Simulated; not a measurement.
# Ba2BiSbO6, a composed functional: a self-consistent calculation at fixed positions

Program: an electronic-structure code (development build), plane waves with its own PAW datasets. The cell is strained, with displaced atoms. It was generated, and needn't be a real material.

## Input

Lengths are in Å, energies in eV and positions fractional. Keys for the starting density, mixing and convergence are left out.

```yaml
crystal:
  lattice:
    - [-4.337266, 4.436988, 0.26043]
    - [4.086203, 0.009368, 4.102797]
    - [4.188091, 4.287814, -0.092519]
  atoms:
    - { symbol: Ba, position: [0.231085, 0.469949, 0.259726] }
    - { symbol: Ba, position: [0.734976, 0.456363, 0.791023] }
    - { symbol: Bi, position: [0.000883, 0.992734, 0.012571] }
    - { symbol: Sb, position: [0.515839, 0.000633, 0.485519] }
    - { symbol: O, position: [0.742889, 0.025671, 0.254872] }
    - { symbol: O, position: [0.277722, 0.017304, 0.249792] }
    - { symbol: O, position: [0.261159, 0.003564, 0.724738] }
    - { symbol: O, position: [0.733724, 0.006137, 0.731378] }
    - { symbol: O, position: [0.275241, 0.539329, 0.739822] }
    - { symbol: O, position: [0.749782, 0.459019, 0.263259] }
kpoints:
  mp_grid: { grid: [4, 4, 4], shift: [0.5, 0.5, 0.0] }
magnetization:
  spin_polarized: false
scf:
  occupations: { method: fermi_dirac }
  lower_state_search: "off"
hamiltonian:
  pseudopotentials: { kind: paw }
  xc:
    exchange: { pbe: { weight: 1.0, kappa: 0.6, mu: 0.2543 } }
    correlation: lyp
basis:
  ecutwfc: 420
```

## Result

- Free energy: -34292.0036 eV per cell, -3429.2004 eV per atom (its zero depends on the PAW datasets)
- Energy extrapolated to zero smearing: -34292.0036 eV per cell
- Valence electrons: 86
- k-points at the start of the run: 32
- Spin: not polarised

Electrons near each atom are the smooth valence density's integral over a sphere (radii in Å: Ba 1.40, Bi 1.40, Sb 1.40, O 0.95). The spheres may overlap, only waves up to 11 Å⁻¹ are summed, and the values aren't ionic charges.

| Atom | Electrons |
|---|---|
| Ba 1 | 7.34 |
| Ba 2 | 7.36 |
| Bi 3 | 12.74 |
| Sb 4 | 13.94 |
| O 5 | 5.81 |
| O 6 | 5.70 |
| O 7 | 5.65 |
| O 8 | 5.69 |
| O 9 | 5.70 |
| O 10 | 5.74 |

Long-wave Fourier components of the smooth valence density, as the integral over the cell of the density times exp(-iG·r), in electrons:

| h k l | d, Å | Re | Im |
|---|---|---|---|
| 1 0 0 | 5.225 | -3.24 | 1.24 |
| 0 0 1 | 4.978 | -1.64 | -2.15 |
| 0 1 1 | 4.830 | -5.86 | -1.28 |
| 1 -1 0 | 4.816 | -5.46 | 0.59 |
| 1 0 1 | 4.358 | 21.1 | -1.02 |
| 0 1 0 | 4.266 | 21.3 | -3.96 |
| 1 -1 -1 | 4.250 | 20.8 | -3.28 |
| 1 0 -1 | 3.142 | 14.9 | 1.34 |
| 1 1 1 | 3.106 | 15.4 | 1.72 |
| 2 -1 0 | 3.093 | 14.9 | -4.42 |
| 0 1 2 | 2.995 | 14.3 | -0.79 |
| 1 -1 1 | 2.994 | 14.2 | -1.69 |
| 1 -2 -1 | 2.895 | 14.2 | -2.71 |
| 2 0 1 | 2.690 | 0.21 | 0.34 |

This state isn't known to be the ground state.
